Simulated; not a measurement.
# SPdGa3, r2SCAN with spin-orbit coupling: a self-consistent calculation at fixed positions

Program: an electronic-structure code (development build), plane waves with its own PAW datasets. The cell is a known structure type with other elements put in, at an estimated volume. It was generated, and needn't be a real material.

## Input

Lengths are in Å, energies in eV and positions fractional. Keys for the starting density, mixing and convergence are left out.

```yaml
crystal:
  lattice:
    - [0.0, 4.030567, 0.0]
    - [4.030567, 0.0, 0.0]
    - [2.015284, 2.015284, -5.133791]
  atoms:
    - { symbol: S, position: [0.1483, 0.1483, 0.7034] }
    - { symbol: Pd, position: [0.52047, 0.52047, 0.95906] }
    - { symbol: Ga, position: [0.89813, 0.39813, 0.20374] }
    - { symbol: Ga, position: [0.39813, 0.89813, 0.20374] }
    - { symbol: Ga, position: [0.74362, 0.74362, 0.51276] }
kpoints:
  mp_grid: { grid: [5, 5, 4], shift: [0.5, 0.5, 0.5] }
magnetization:
  noncollinear: true
  spin_orbit: true
scf:
  occupations: { method: fermi_dirac }
hamiltonian:
  pseudopotentials: { kind: paw_fr }
  xc: r2scan
basis:
  ecutwfc: 500
```

## Result

- Free energy: -19246.7597 eV per cell, -3849.3519 eV per atom (its zero depends on the PAW datasets)
- Energy extrapolated to zero smearing: -19246.7322 eV per cell
- Valence electrons: 63
- k-points at the start of the run: 30
- Spin: spinor wavefunctions, with every site's spin moment under 0.01 μB

Electrons near each atom are the smooth valence density's integral over a sphere (radii in Å: S 1.32, Pd 1.40, Ga 1.40). The spheres may overlap, only waves up to 11 Å⁻¹ are summed, and the values aren't ionic charges.

| Atom | Electrons |
|---|---|
| S 1 | 5.09 |
| Pd 2 | 17.67 |
| Ga 3 | 12.25 |
| Ga 4 | 12.25 |
| Ga 5 | 12.27 |

Long-wave Fourier components of the smooth valence density, as its integral over the cell times exp(-iG·r), in electrons:

| h k l | d, Å | Re | Im |
|---|---|---|---|
| 0 0 1 | 5.134 | 8.79 | -12.3 |
| 0 1 0 | 3.752 | -11.7 | 8.93 |
| 0 1 1 | 3.752 | -11.7 | -8.93 |
| 1 0 0 | 3.752 | -11.7 | 8.93 |
| 1 0 1 | 3.752 | -11.7 | -8.93 |
| 1 -1 0 | 2.850 | 4.81 | 0.00 |
| 1 1 1 | 2.850 | 4.80 | 0.00 |
| 0 1 -1 | 2.609 | -10.4 | -5.13 |
| 1 0 -1 | 2.609 | -10.4 | -5.13 |
| 0 1 2 | 2.609 | -10.4 | 5.13 |
| 1 0 2 | 2.609 | -10.4 | 5.13 |
| 0 0 2 | 2.567 | 1.53 | -6.47 |
| 1 1 0 | 2.492 | -3.72 | -20.3 |
| 1 1 2 | 2.492 | -3.72 | 20.3 |

This state isn't known to be the ground state.
